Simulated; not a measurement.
# TmF, a composed functional: a self-consistent calculation at fixed positions

Program: an electronic-structure code (development build), plane waves with its own PAW datasets. The cell is a known structure type with other elements put in, then strained and with its atoms displaced. It was generated, and needn't be a real material.

## Input

Lengths are in Å, energies in eV and positions fractional. Keys for the starting density, mixing and convergence are left out.

```yaml
crystal:
  lattice:
    - [0.06988, 2.378227, 2.314245]
    - [2.374985, 0.029502, 2.354622]
    - [2.348218, 2.391837, 0.056269]
  atoms:
    - { symbol: Tm, position: [0.033552, 0.927176, 0.030979] }
    - { symbol: F, position: [0.567679, 0.576436, 0.374277] }
kpoints:
  mp_grid: { grid: [7, 7, 7], shift: [0.5, 0.5, 0.5] }
magnetization:
  spin_polarized: false
scf:
  occupations: { method: gaussian, width: 0.0203 }
  lower_state_search: "off"
hamiltonian:
  pseudopotentials: { kind: paw }
  xc: { exchange: { rpw86: 0.78, slater: 0.22 }, correlation: pbesol }
basis:
  ecutwfc: 420
```

## Result

- Free energy: -13720.2606 eV per cell, -6860.1303 eV per atom (its zero depends on the PAW datasets)
- Energy extrapolated to zero smearing: -13720.2602 eV per cell
- Valence electrons: 30
- k-points at the start of the run: 172
- Spin: not polarised

Electrons near each atom are the smooth valence density's integral over a sphere (radii in Å: Tm 1.40, F 0.96). The spheres may overlap, only waves up to 11 Å⁻¹ are summed, and the values aren't ionic charges.

| Atom | Electrons |
|---|---|
| Tm 1 | 21.62 |
| F 2 | 6.87 |

Long-wave Fourier components of the smooth valence density, as its integral over the cell times exp(-iG·r), in electrons:

| h k l | d, Å | Re | Im |
|---|---|---|---|
| 1 1 1 | 2.755 | 9.99 | 1.38 |
| 0 1 0 | 2.710 | 8.89 | 8.95 |
| 0 0 1 | 2.667 | 10.9 | -6.45 |
| 1 0 0 | 2.646 | 9.80 | -1.01 |
| 1 0 1 | 2.370 | 16.8 | -3.69 |
| 0 1 1 | 2.325 | 17.2 | 4.86 |
| 1 1 0 | 2.305 | 15.6 | -0.34 |
| 1 1 2 | 1.675 | 12.0 | 0.68 |
| 1 2 1 | 1.672 | 11.0 | 2.79 |
| 2 1 1 | 1.657 | 12.0 | -3.14 |
| 0 1 -1 | 1.647 | 8.36 | 2.62 |
| 1 -1 0 | 1.645 | 10.5 | -5.59 |
| 1 0 -1 | 1.604 | 10.0 | -3.01 |
| 2 1 2 | 1.438 | 4.73 | -3.28 |

This state isn't known to be the ground state.
